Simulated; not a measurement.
# ZnAu, PBE with spin-orbit coupling: a self-consistent calculation at fixed positions

Program: an electronic-structure code (development build), plane waves with its own PAW datasets. The cell matches entry 1510322 of the Crystallography Open Database, at 1.015 times its volume per atom.

## Input

Lengths are in Å, energies in eV and positions fractional. Keys for the starting density, mixing and convergence are left out.

```yaml
crystal:
  lattice:
    - [3.1624294, 0.0, 0.0]
    - [0.0, 3.1624294, 0.0]
    - [0.0, 0.0, 3.1624294]
  atoms:
    - { symbol: Zn, position: [0.5, 0.5, 0.5] }
    - { symbol: Au, position: [0.0, 0.0, 0.0] }
kpoints:
  mp_grid: { grid: [6, 6, 6], shift: [0.5, 0.5, 0.5] }
magnetization:
  noncollinear: true
  spin_orbit: true
scf:
  occupations: { method: fermi_dirac }
hamiltonian:
  pseudopotentials: { kind: paw_fr }
  xc: pbe
basis:
  ecutwfc: 420
```

## Result

- Free energy: -16506.3788 eV per cell, -8253.1894 eV per atom (its zero depends on the PAW datasets)
- Energy extrapolated to zero smearing: -16506.3730 eV per cell
- Valence electrons: 31
- k-points at the start of the run: 10
- Spin: spinor wavefunctions, with every site's spin moment under 0.01 μB

Electrons near each atom are the smooth valence density's integral over a sphere (radii in Å: Zn 1.40, Au 1.40). The spheres may overlap, only waves up to 11 Å⁻¹ are summed, and the values aren't ionic charges.

| Atom | Electrons |
|---|---|
| Zn 1 | 11.38 |
| Au 2 | 17.89 |

Long-wave Fourier components of the smooth valence density, as its integral over the cell times exp(-iG·r), in electrons:

| h k l | d, Å | Re | Im |
|---|---|---|---|
| 0 0 1 | 3.162 | 3.58 | 0.00 |
| 0 1 0 | 3.162 | 3.58 | 0.00 |
| 1 0 0 | 3.162 | 3.58 | 0.00 |
| 0 1 1 | 2.236 | 15.3 | 0.00 |
| 0 1 -1 | 2.236 | 15.3 | 0.00 |
| 1 0 1 | 2.236 | 15.3 | 0.00 |
| 1 0 -1 | 2.236 | 15.3 | 0.00 |
| 1 1 0 | 2.236 | 15.3 | 0.00 |
| 1 -1 0 | 2.236 | 15.3 | 0.00 |
| 1 1 1 | 1.826 | 0.04 | 0.00 |
| 1 1 -1 | 1.826 | 0.04 | 0.00 |
| 1 -1 1 | 1.826 | 0.04 | 0.00 |
| 1 -1 -1 | 1.826 | 0.04 | 0.00 |
| 0 0 2 | 1.581 | 9.49 | 0.00 |

This state isn't known to be the ground state.
